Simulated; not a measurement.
# Pr4Au2Ge6, r2SCAN: a self-consistent calculation at fixed positions

Program: an electronic-structure code (development build), plane waves with its own PAW datasets. The cell is a known structure type with other elements put in, at an estimated volume. It was generated, and needn't be a real material.

## Input

Lengths are in Å, energies in eV and positions fractional. Keys for the starting density, mixing and convergence are left out.

```yaml
crystal:
  lattice:
    - [-4.177996, 7.236112, 0.0]
    - [4.177996, 0.0, 4.38502]
    - [4.177996, 7.236112, 0.0]
  atoms:
    - { symbol: Pr, position: [0.24852, 0.49704, 0.75148] }
    - { symbol: Pr, position: [0.75148, 0.50296, 0.24852] }
    - { symbol: Pr, position: [0.25, 0.5, 0.25] }
    - { symbol: Pr, position: [0.75, 0.5, 0.75] }
    - { symbol: Au, position: [0.66662, 0.0, 0.66662] }
    - { symbol: Au, position: [0.33338, 0.0, 0.33338] }
    - { symbol: Ge, position: [0.1647, 0.0, 0.1647] }
    - { symbol: Ge, position: [0.8353, 0.0, 0.8353] }
    - { symbol: Ge, position: [0.83414, 0.0, 0.33054] }
    - { symbol: Ge, position: [0.16586, 0.0, 0.66946] }
    - { symbol: Ge, position: [0.66946, 0.0, 0.16586] }
    - { symbol: Ge, position: [0.33054, 0.0, 0.83414] }
kpoints:
  mp_grid: { grid: [3, 4, 3], shift: [0.5, 0.0, 0.5] }
magnetization:
  spin_polarized: false
scf:
  occupations: { method: fermi_dirac, width: 0.1285 }
hamiltonian:
  pseudopotentials: { kind: paw }
  xc: r2scan
basis:
  ecutwfc: 500
```

## Result

- Free energy: -79943.5171 eV per cell, -6661.9598 eV per atom (its zero depends on the PAW datasets)
- Energy extrapolated to zero smearing: -79942.5481 eV per cell
- Valence electrons: 174
- k-points at the start of the run: 19 (the crystal's symmetry wasn't imposed)
- Spin: not polarised

Electrons near each atom are the smooth valence density's integral over a sphere (radii in Å: Pr 1.40, Au 1.40, Ge 1.40). The spheres may overlap, only waves up to 11 Å⁻¹ are summed, and the values aren't ionic charges.

| Atom | Electrons |
|---|---|
| Pr 1 | 10.37 |
| Pr 2 | 10.37 |
| Pr 3 | 10.34 |
| Pr 4 | 10.34 |
| Au 5 | 18.20 |
| Au 6 | 18.20 |
| Ge 7 | 13.31 |
| Ge 8 | 13.31 |
| Ge 9 | 13.33 |
| Ge 10 | 13.33 |
| Ge 11 | 13.33 |
| Ge 12 | 13.33 |

Long-wave Fourier components of the smooth valence density, as its integral over the cell times exp(-iG·r), in electrons:

| h k l | d, Å | Re | Im |
|---|---|---|---|
| 1 0 1 | 7.236 | -3.26 | 0.00 |
| 1 0 0 | 5.582 | -3.09 | 0.00 |
| 1 -1 0 | 5.582 | -3.09 | 0.00 |
| 0 0 1 | 5.582 | -3.09 | 0.00 |
| 0 1 1 | 5.582 | -3.09 | 0.00 |
| 0 1 0 | 4.385 | 65.4 | -0.01 |
| 1 -1 -1 | 4.178 | 6.71 | 0.00 |
| 2 0 1 | 3.772 | 6.15 | 0.00 |
| 2 -1 1 | 3.772 | 6.15 | 0.00 |
| 1 0 2 | 3.772 | 6.15 | 0.00 |
| 1 1 2 | 3.772 | 6.15 | 0.00 |
| 1 1 1 | 3.750 | -2.02 | 0.01 |
| 1 -1 1 | 3.750 | -2.02 | -0.01 |
| 2 -1 0 | 3.618 | -17.7 | 0.00 |

This state isn't known to be the ground state.
